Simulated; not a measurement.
# C2I6Sb2Co2Ag2F10, r2SCAN: a self-consistent calculation at fixed positions

Program: an electronic-structure code (development build), plane waves with its own PAW datasets. The cell is a stack of two films. It was generated, and needn't be a real material.

## Input

Lengths are in Å, energies in eV and positions fractional. Keys for the starting density, mixing and convergence are left out.

```yaml
crystal:
  lattice:
    - [4.589843, 0.035413, 0.158558]
    - [2.06874, -6.693881, 0.220851]
    - [0.498807, -0.314353, 14.348715]
  atoms:
    - { symbol: C, position: [0.117255, 0.827444, 0.513872] }
    - { symbol: C, position: [0.118783, 0.821656, 0.2083] }
    - { symbol: I, position: [0.482442, 0.087128, 0.481] }
    - { symbol: I, position: [0.741107, 0.569945, 0.178041] }
    - { symbol: I, position: [0.745822, 0.570965, 0.544329] }
    - { symbol: I, position: [0.484662, 0.091661, 0.242436] }
    - { symbol: Sb, position: [0.865801, 0.337643, 0.360987] }
    - { symbol: Sb, position: [0.367767, 0.315218, 0.060086] }
    - { symbol: I, position: [0.154008, 0.73388, 0.359353] }
    - { symbol: I, position: [0.064764, 0.919202, 0.058567] }
    - { symbol: Co, position: [0.125041, 0.734208, 0.655016] }
    - { symbol: Co, position: [0.123966, 0.235708, 0.655502] }
    - { symbol: Ag, position: [0.547308, 0.862369, 0.843789] }
    - { symbol: Ag, position: [0.548716, 0.356886, 0.844657] }
    - { symbol: F, position: [0.085471, 0.496061, 0.669624] }
    - { symbol: F, position: [0.154188, 0.979524, 0.64042] }
    - { symbol: F, position: [0.385665, 0.178198, 0.761999] }
    - { symbol: F, position: [0.740572, 0.028186, 0.918226] }
    - { symbol: F, position: [0.706913, 0.53608, 0.9286] }
    - { symbol: F, position: [0.361855, 0.687784, 0.769109] }
    - { symbol: F, position: [0.219466, 0.463558, 0.936634] }
    - { symbol: F, position: [0.269522, 0.87922, 0.955998] }
    - { symbol: F, position: [0.878276, 0.247065, 0.752892] }
    - { symbol: F, position: [0.830162, 0.838804, 0.732054] }
kpoints:
  mp_grid: { grid: [4, 3, 2], shift: [0.5, 0.0, 0.5] }
magnetization:
  spin_polarized: false
scf:
  occupations: { method: fermi_dirac }
  lower_state_search: "off"
hamiltonian:
  pseudopotentials: { kind: paw }
  xc: r2scan
total_charge: 2
basis:
  ecutwfc: 500
```

## Result

- Free energy: -92228.8347 eV per cell, -3842.8681 eV per atom (its zero depends on the PAW datasets)
- Energy extrapolated to zero smearing: -92228.6503 eV per cell
- Valence electrons: 280
- k-points at the start of the run: 12
- Spin: not polarised

Electrons near each atom are the smooth valence density's integral over a sphere (radii in Å: C 1.06, I 1.40, Sb 1.40, Co 1.39, Ag 1.40, F 0.96). The spheres may overlap, only waves up to 11 Å⁻¹ are summed, and the values aren't ionic charges.

| Atom | Electrons |
|---|---|
| C 1 | 3.18 |
| C 2 | 3.30 |
| I 3 | 14.96 |
| I 4 | 14.95 |
| I 5 | 14.97 |
| I 6 | 15.03 |
| Sb 7 | 12.70 |
| Sb 8 | 12.73 |
| I 9 | 15.06 |
| I 10 | 15.72 |
| Co 11 | 18.21 |
| Co 12 | 17.62 |
| Ag 13 | 18.22 |
| Ag 14 | 18.26 |
| F 15 | 6.87 |
| F 16 | 6.84 |
| F 17 | 6.70 |
| F 18 | 6.70 |
| F 19 | 6.65 |
| F 20 | 6.70 |
| F 21 | 6.74 |
| F 22 | 6.98 |
| F 23 | 6.81 |
| F 24 | 6.81 |

Long-wave Fourier components of the smooth valence density, as its integral over the cell times exp(-iG·r), in electrons:

| h k l | d, Å | Re | Im |
|---|---|---|---|
| 0 0 1 | 14.312 | 2.27 | 41.3 |
| 0 0 2 | 7.156 | -19.2 | -0.11 |
| 0 1 0 | 6.705 | 3.68 | 5.11 |
| 0 1 1 | 6.178 | 2.35 | -3.30 |
| 0 1 -1 | 5.970 | 4.58 | -2.21 |
| 0 1 2 | 5.006 | 5.77 | 4.34 |
| 0 1 -2 | 4.787 | -3.69 | 0.64 |
| 0 0 3 | 4.771 | 6.69 | 3.96 |
| 1 0 0 | 4.391 | -6.32 | -14.7 |
| 1 1 0 | 4.275 | -4.31 | -0.10 |
| 1 0 1 | 4.262 | -18.3 | 2.89 |
| 1 1 1 | 4.190 | 14.1 | 13.8 |
| 1 0 -1 | 4.136 | -40.7 | 5.91 |
| 1 1 -1 | 4.009 | 13.0 | 12.2 |

This state isn't known to be the ground state.
